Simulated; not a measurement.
# B5As5, PBE: a self-consistent calculation at fixed positions

Program: an electronic-structure code (development build), plane waves with its own PAW datasets. The cell is a slab in vacuum. It was generated, and needn't be a real material.

## Input

Lengths are in Å, energies in eV and positions fractional. Keys for the starting density, mixing and convergence are left out.

```yaml
crystal:
  lattice:
    - [3.395721, 0.0, 0.0]
    - [1.713663, -2.937908, 0.0]
    - [0.0, 0.0, 30.50459684]
  atoms:
    - { symbol: B, position: [0.08797, 0.128114, 0.30331325] }
    - { symbol: B, position: [0.424477, 0.482093, 0.39954595] }
    - { symbol: B, position: [0.740429, 0.782432, 0.48135619] }
    - { symbol: B, position: [0.096077, 0.119686, 0.57245612] }
    - { symbol: B, position: [0.394033, 0.476158, 0.66688071] }
    - { symbol: As, position: [0.432069, 0.44329, 0.33325252] }
    - { symbol: As, position: [0.827004, 0.755813, 0.42009951] }
    - { symbol: As, position: [0.095539, 0.163975, 0.50831512] }
    - { symbol: As, position: [0.395704, 0.437479, 0.60469315] }
    - { symbol: As, position: [0.799462, 0.746255, 0.69668675] }
kpoints:
  mp_grid: { grid: [6, 6, 1], shift: [0.5, 0.5, 0.0] }
magnetization:
  spin_polarized: false
scf:
  occupations: { method: fermi_dirac }
hamiltonian:
  pseudopotentials: { kind: paw }
  xc: pbe
basis:
  ecutwfc: 420
efield:
  axis: 3
  dipole_correction: true
```

## Result

- Free energy: -25055.3606 eV per cell, -2505.5361 eV per atom (its zero depends on the PAW datasets)
- Energy extrapolated to zero smearing: -25055.2779 eV per cell
- Valence electrons: 90
- k-points at the start of the run: 18
- Spin: not polarised

Electrons near each atom are the smooth valence density's integral over a sphere (radii in Å: B 1.15, As 1.40). The spheres may overlap, only waves up to 11 Å⁻¹ are summed, and the values aren't ionic charges.

| Atom | Electrons |
|---|---|
| B 1 | 2.55 |
| B 2 | 3.18 |
| B 3 | 3.15 |
| B 4 | 2.91 |
| B 5 | 3.06 |
| As 6 | 14.42 |
| As 7 | 14.80 |
| As 8 | 14.57 |
| As 9 | 14.46 |
| As 10 | 14.16 |

Long-wave Fourier components of the smooth valence density, as its integral over the cell times exp(-iG·r), in electrons:

| h k l | d, Å | Re | Im |
|---|---|---|---|
| 0 0 1 | 30.505 | -62.6 | 2.87 |
| 0 0 2 | 15.252 | 9.05 | 0.66 |
| 0 0 3 | 10.168 | 19.8 | -5.93 |
| 0 0 4 | 7.626 | -9.29 | 4.27 |
| 0 0 5 | 6.101 | -10.6 | 2.45 |
| 0 0 6 | 5.084 | 9.90 | -3.36 |
| 0 0 7 | 4.358 | 5.56 | -4.67 |
| 0 0 8 | 3.813 | -9.40 | 9.61 |
| 0 0 9 | 3.389 | -7.88 | 0.74 |
| 0 0 10 | 3.050 | 28.9 | -20.6 |
| 1 1 0 | 2.947 | -5.50 | 12.9 |
| 0 1 0 | 2.938 | -13.8 | 3.30 |
| 1 1 1 | 2.933 | 3.53 | -13.1 |
| 1 1 -1 | 2.933 | 3.37 | 2.41 |

This state isn't known to be the ground state.
